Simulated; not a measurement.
# Na2Br4Ag2N4, r2SCAN: a self-consistent calculation at fixed positions

Program: an electronic-structure code (development build), plane waves with its own PAW datasets. The cell is disordered. It was generated, and needn't be a real material.

## Input

Lengths are in Å, energies in eV and positions fractional. Keys for the starting density, mixing and convergence are left out.

```yaml
crystal:
  lattice:
    - [7.53478, 0.258219, 1.84723]
    - [-0.573972, 8.574069, 0.157926]
    - [-0.575612, -0.562909, 6.126425]
  atoms:
    - { symbol: Na, position: [0.407673, 0.777222, 0.738918] }
    - { symbol: Na, position: [0.930867, 0.833636, 0.642288] }
    - { symbol: Br, position: [0.057196, 0.546549, 0.157434] }
    - { symbol: Br, position: [0.518252, 0.416833, 0.422964] }
    - { symbol: Br, position: [0.265544, 0.111671, 0.460117] }
    - { symbol: Br, position: [0.112694, 0.451329, 0.639591] }
    - { symbol: Ag, position: [0.677926, 0.747916, 0.182676] }
    - { symbol: Ag, position: [0.7184, 0.152841, 0.033345] }
    - { symbol: "N", position: [0.026495, 0.978805, 0.168056] }
    - { symbol: "N", position: [0.879893, 0.194963, 0.5546] }
    - { symbol: "N", position: [0.357908, 0.369755, 0.96115] }
    - { symbol: "N", position: [0.283968, 0.800488, 0.263254] }
kpoints:
  mp_grid: { grid: [3, 2, 3], shift: [0.5, 0.5, 0.5] }
magnetization:
  spin_polarized: false
scf:
  occupations: { method: methfessel_paxton, width: 0.0615 }
  lower_state_search: "off"
hamiltonian:
  pseudopotentials: { kind: paw }
  xc: r2scan
basis:
  ecutwfc: 500
```

## Result

- Free energy: -30869.1260 eV per cell, -2572.4272 eV per atom (its zero depends on the PAW datasets)
- Energy extrapolated to zero smearing: -30869.1252 eV per cell
- Valence electrons: 104
- k-points at the start of the run: 9
- Spin: not polarised

Electrons near each atom are the smooth valence density's integral over a sphere (radii in Å: Na 1.40, Br 1.40, Ag 1.40, N 1.02). The spheres may overlap, only waves up to 11 Å⁻¹ are summed, and the values aren't ionic charges.

| Atom | Electrons |
|---|---|
| Na 1 | 8.04 |
| Na 2 | 8.05 |
| Br 3 | 5.80 |
| Br 4 | 5.86 |
| Br 5 | 5.79 |
| Br 6 | 5.81 |
| Ag 7 | 17.72 |
| Ag 8 | 17.65 |
| N 9 | 4.07 |
| N 10 | 4.05 |
| N 11 | 4.03 |
| N 12 | 4.09 |

Long-wave Fourier components of the smooth valence density, as its integral over the cell times exp(-iG·r), in electrons:

| h k l | d, Å | Re | Im |
|---|---|---|---|
| 0 1 0 | 8.574 | 7.50 | 8.46 |
| 1 0 0 | 7.682 | -2.67 | 14.5 |
| 0 0 1 | 6.104 | 8.95 | -15.4 |
| 1 -1 0 | 5.773 | 2.57 | 14.8 |
| 1 1 0 | 5.671 | 4.11 | 8.90 |
| 1 0 1 | 5.145 | 5.18 | 24.6 |
| 0 1 -1 | 5.128 | -1.70 | -1.60 |
| 0 1 1 | 4.830 | 11.3 | -4.38 |
| 1 -1 1 | 4.545 | -13.4 | 1.68 |
| 1 0 -1 | 4.481 | -21.0 | 13.1 |
| 1 1 1 | 4.290 | -2.72 | 17.9 |
| 0 2 0 | 4.287 | -23.2 | -1.46 |
| 1 1 -1 | 4.031 | 6.09 | 4.45 |
| 1 -1 -1 | 3.914 | -7.51 | 19.4 |

This state isn't known to be the ground state.
